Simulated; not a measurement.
# TiBO4Si, PBE: a self-consistent calculation at fixed positions

Program: an electronic-structure code (development build), plane waves with its own PAW datasets. The cell is a known structure type with other elements put in, at an estimated volume. It was generated, and needn't be a real material.

## Input

Lengths are in Å, energies in eV and positions fractional. Keys for the starting density, mixing and convergence are left out.

```yaml
crystal:
  lattice:
    - [0.0, 4.494003, 0.0]
    - [4.494003, 0.0, 0.0]
    - [2.247001, 2.247001, -3.478049]
  atoms:
    - { symbol: Ti, position: [0.5, 0.5, 0.0] }
    - { symbol: B, position: [0.75, 0.25, 0.5] }
    - { symbol: O, position: [0.283, 0.3984, 0.743] }
    - { symbol: O, position: [0.6016, 0.026, 0.257] }
    - { symbol: O, position: [0.974, 0.8586, 0.743] }
    - { symbol: O, position: [0.1414, 0.717, 0.257] }
    - { symbol: Si, position: [0.0, 0.0, 0.0] }
kpoints:
  mp_grid: { grid: [5, 5, 5], shift: [0.0, 0.0, 0.5] }
magnetization:
  spin_polarized: false
scf:
  occupations: { method: cold, width: 0.047 }
  lower_state_search: "off"
hamiltonian:
  pseudopotentials: { kind: paw }
  xc: pbe
basis:
  ecutwfc: 420
```

## Result

- Free energy: -5558.9866 eV per cell, -794.1409 eV per atom (its zero depends on the PAW datasets)
- Energy extrapolated to zero smearing: -5558.9872 eV per cell
- Valence electrons: 43
- k-points at the start of the run: 21
- Spin: not polarised

Electrons near each atom are the smooth valence density's integral over a sphere (radii in Å: Ti 1.40, B 1.15, O 0.95, Si 1.40). The spheres may overlap, only waves up to 11 Å⁻¹ are summed, and the values aren't ionic charges.

| Atom | Electrons |
|---|---|
| Ti 1 | 10.94 |
| B 2 | 2.20 |
| O 3 | 5.75 |
| O 4 | 5.75 |
| O 5 | 5.75 |
| O 6 | 5.75 |
| Si 7 | 6.83 |

Long-wave Fourier components of the smooth valence density, as its integral over the cell times exp(-iG·r), in electrons:

| h k l | d, Å | Re | Im |
|---|---|---|---|
| 0 1 0 | 3.775 | -3.70 | 3.34 |
| 0 1 1 | 3.775 | -3.70 | -3.34 |
| 1 0 0 | 3.775 | -3.70 | -3.34 |
| 1 0 1 | 3.775 | -3.70 | 3.34 |
| 0 0 1 | 3.478 | 7.04 | 0.00 |
| 1 -1 0 | 3.178 | 5.84 | 0.00 |
| 1 1 1 | 3.178 | 5.84 | 0.00 |
| 1 1 0 | 2.346 | 6.93 | 12.1 |
| 1 -1 1 | 2.346 | 6.93 | 12.1 |
| 1 -1 -1 | 2.346 | 6.93 | -12.1 |
| 1 1 2 | 2.346 | 6.93 | -12.1 |
| 0 2 1 | 2.247 | -2.91 | 0.00 |
| 2 0 1 | 2.247 | -2.91 | 0.00 |
| 0 1 2 | 2.061 | -6.99 | -3.28 |

This state isn't known to be the ground state.
